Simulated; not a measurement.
# ReO3YSi2Pt2, PBE: a self-consistent calculation at fixed positions

Program: an electronic-structure code (development build), plane waves with its own PAW datasets. The cell is a stack of two films. It was generated, and needn't be a real material.

## Input

Lengths are in Å, energies in eV and positions fractional. Keys for the starting density, mixing and convergence are left out.

```yaml
crystal:
  lattice:
    - [3.993685, 0.003915, -0.063662]
    - [0.003915, 4.040909, -0.028109]
    - [-0.154859, -0.068375, 9.777546]
  atoms:
    - { symbol: Re, position: [0.74893, 0.814736, 0.25778] }
    - { symbol: O, position: [0.245884, 0.786983, 0.260146] }
    - { symbol: O, position: [0.749676, 0.80043, 0.088277] }
    - { symbol: O, position: [0.783478, 0.324503, 0.27453] }
    - { symbol: "Y", position: [0.578067, 0.404691, 0.876551] }
    - { symbol: Si, position: [0.570665, 0.421561, 0.452483] }
    - { symbol: Si, position: [0.075983, 0.906427, 0.730153] }
    - { symbol: Pt, position: [0.073143, 0.401286, 0.585075] }
    - { symbol: Pt, position: [0.590738, 0.890257, 0.594987] }
kpoints:
  mp_grid: { grid: [5, 5, 2], shift: [0.0, 0.5, 0.5] }
magnetization:
  spin_polarized: true
scf:
  occupations: { method: fermi_dirac }
hamiltonian:
  pseudopotentials: { kind: paw }
  xc: pbe
basis:
  ecutwfc: 420
```

## Result

- Free energy: -42736.6809 eV per cell, -4748.5201 eV per atom (its zero depends on the PAW datasets)
- Energy extrapolated to zero smearing: -42736.5826 eV per cell
- Valence electrons: 88
- k-points at the start of the run: 25
- Spin: collinear, with every site's spin moment under 0.01 μB

Electrons near each atom are the smooth valence density's integral over a sphere (radii in Å: Re 1.40, O 0.95, Y 1.40, Si 1.40, Pt 1.40). The spheres may overlap, only waves up to 11 Å⁻¹ are summed, and the values aren't ionic charges.

| Atom | Electrons |
|---|---|
| Re 1 | 14.62 |
| O 2 | 5.66 |
| O 3 | 5.86 |
| O 4 | 5.71 |
| Y 5 | 8.70 |
| Si 6 | 3.96 |
| Si 7 | 3.76 |
| Pt 8 | 17.25 |
| Pt 9 | 17.27 |

Long-wave Fourier components of the smooth valence density, as its integral over the cell times exp(-iG·r), in electrons:

| h k l | d, Å | Re | Im |
|---|---|---|---|
| 0 0 1 | 9.773 | -22.5 | -0.83 |
| 0 0 2 | 4.887 | -7.48 | -19.3 |
| 0 1 0 | 4.041 | -1.69 | 11.9 |
| 1 0 0 | 3.992 | -3.99 | 19.5 |
| 0 1 -1 | 3.752 | -12.7 | 6.98 |
| 1 0 -1 | 3.737 | -13.8 | 7.34 |
| 0 1 1 | 3.716 | 12.2 | -3.45 |
| 1 0 1 | 3.655 | 6.04 | 0.71 |
| 0 0 3 | 3.258 | 2.11 | 37.5 |
| 1 0 -2 | 3.141 | -2.42 | 0.17 |
| 0 1 -2 | 3.135 | -13.0 | -1.04 |
| 0 1 2 | 3.093 | 3.41 | -14.3 |
| 1 0 2 | 3.045 | -0.45 | -10.1 |
| 1 1 0 | 2.842 | -17.4 | -1.68 |

This state isn't known to be the ground state.
